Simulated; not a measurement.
# Au4Ba2P8, r2SCAN: a self-consistent calculation at fixed positions

Program: an electronic-structure code (development build), plane waves with its own PAW datasets. The cell is strained, with displaced atoms. It was generated, and needn't be a real material.

## Input

Lengths are in Å, energies in eV and positions fractional. Keys for the starting density, mixing and convergence are left out.

```yaml
crystal:
  lattice:
    - [-3.374962, 4.401786, 0.149877]
    - [3.075009, 0.148763, 11.104233]
    - [3.320488, 4.361749, -0.012852]
  atoms:
    - { symbol: Au, position: [0.289795, 0.587839, 0.958881] }
    - { symbol: Au, position: [0.016346, 0.930316, 0.280708] }
    - { symbol: Au, position: [0.723433, 0.398877, 0.040951] }
    - { symbol: Au, position: [0.037613, 0.078898, 0.713534] }
    - { symbol: Ba, position: [0.147168, 0.253002, 0.106484] }
    - { symbol: Ba, position: [0.896008, 0.747768, 0.801954] }
    - { symbol: P, position: [0.134263, 0.591487, 0.370449] }
    - { symbol: P, position: [0.500217, 0.607891, 0.513084] }
    - { symbol: P, position: [0.532535, 0.913474, 0.424542] }
    - { symbol: P, position: [0.355355, 0.915821, 0.109255] }
    - { symbol: P, position: [0.901811, 0.42696, 0.548479] }
    - { symbol: P, position: [0.540291, 0.390937, 0.520015] }
    - { symbol: P, position: [0.504701, 0.100926, 0.516902] }
    - { symbol: P, position: [0.610434, 0.089054, 0.826968] }
kpoints:
  mp_grid: { grid: [4, 2, 4], shift: [0.0, 0.5, 0.0] }
magnetization:
  spin_polarized: false
scf:
  occupations: { method: fermi_dirac, width: 0.0188 }
  lower_state_search: "off"
hamiltonian:
  pseudopotentials: { kind: paw }
  xc: r2scan
basis:
  ecutwfc: 500
```

## Result

- Free energy: -70659.7376 eV per cell, -5047.1241 eV per atom (its zero depends on the PAW datasets)
- Energy extrapolated to zero smearing: -70659.7376 eV per cell
- Valence electrons: 136
- k-points at the start of the run: 16
- Spin: not polarised

Electrons near each atom are the smooth valence density's integral over a sphere (radii in Å: Au 1.40, Ba 1.40, P 1.39). The spheres may overlap, only waves up to 11 Å⁻¹ are summed, and the values aren't ionic charges.

| Atom | Electrons |
|---|---|
| Au 1 | 18.11 |
| Au 2 | 18.37 |
| Au 3 | 17.86 |
| Au 4 | 17.98 |
| Ba 5 | 7.33 |
| Ba 6 | 7.32 |
| P 7 | 5.04 |
| P 8 | 4.47 |
| P 9 | 4.63 |
| P 10 | 5.85 |
| P 11 | 5.00 |
| P 12 | 4.65 |
| P 13 | 4.99 |
| P 14 | 5.10 |

Long-wave Fourier components of the smooth valence density, as its integral over the cell times exp(-iG·r), in electrons:

| h k l | d, Å | Re | Im |
|---|---|---|---|
| 0 1 0 | 11.172 | 2.46 | -2.27 |
| 0 2 0 | 5.586 | 29.3 | -0.80 |
| 1 0 0 | 5.267 | 20.3 | -5.82 |
| 0 0 1 | 5.169 | 16.2 | 0.92 |
| 1 -1 0 | 5.133 | 11.5 | -5.00 |
| 0 1 1 | 5.123 | -17.7 | -2.98 |
| 1 1 0 | 4.465 | 35.5 | -3.59 |
| 1 0 1 | 4.380 | -4.68 | -3.40 |
| 0 1 -1 | 4.353 | -27.2 | -1.87 |
| 0 2 1 | 4.272 | 29.9 | -0.63 |
| 1 -2 0 | 4.230 | 33.0 | -4.73 |
| 1 1 1 | 4.120 | 12.7 | -3.09 |
| 1 -1 1 | 4.037 | -21.2 | 6.04 |
| 0 3 0 | 3.724 | 11.7 | 0.43 |

This state isn't known to be the ground state.
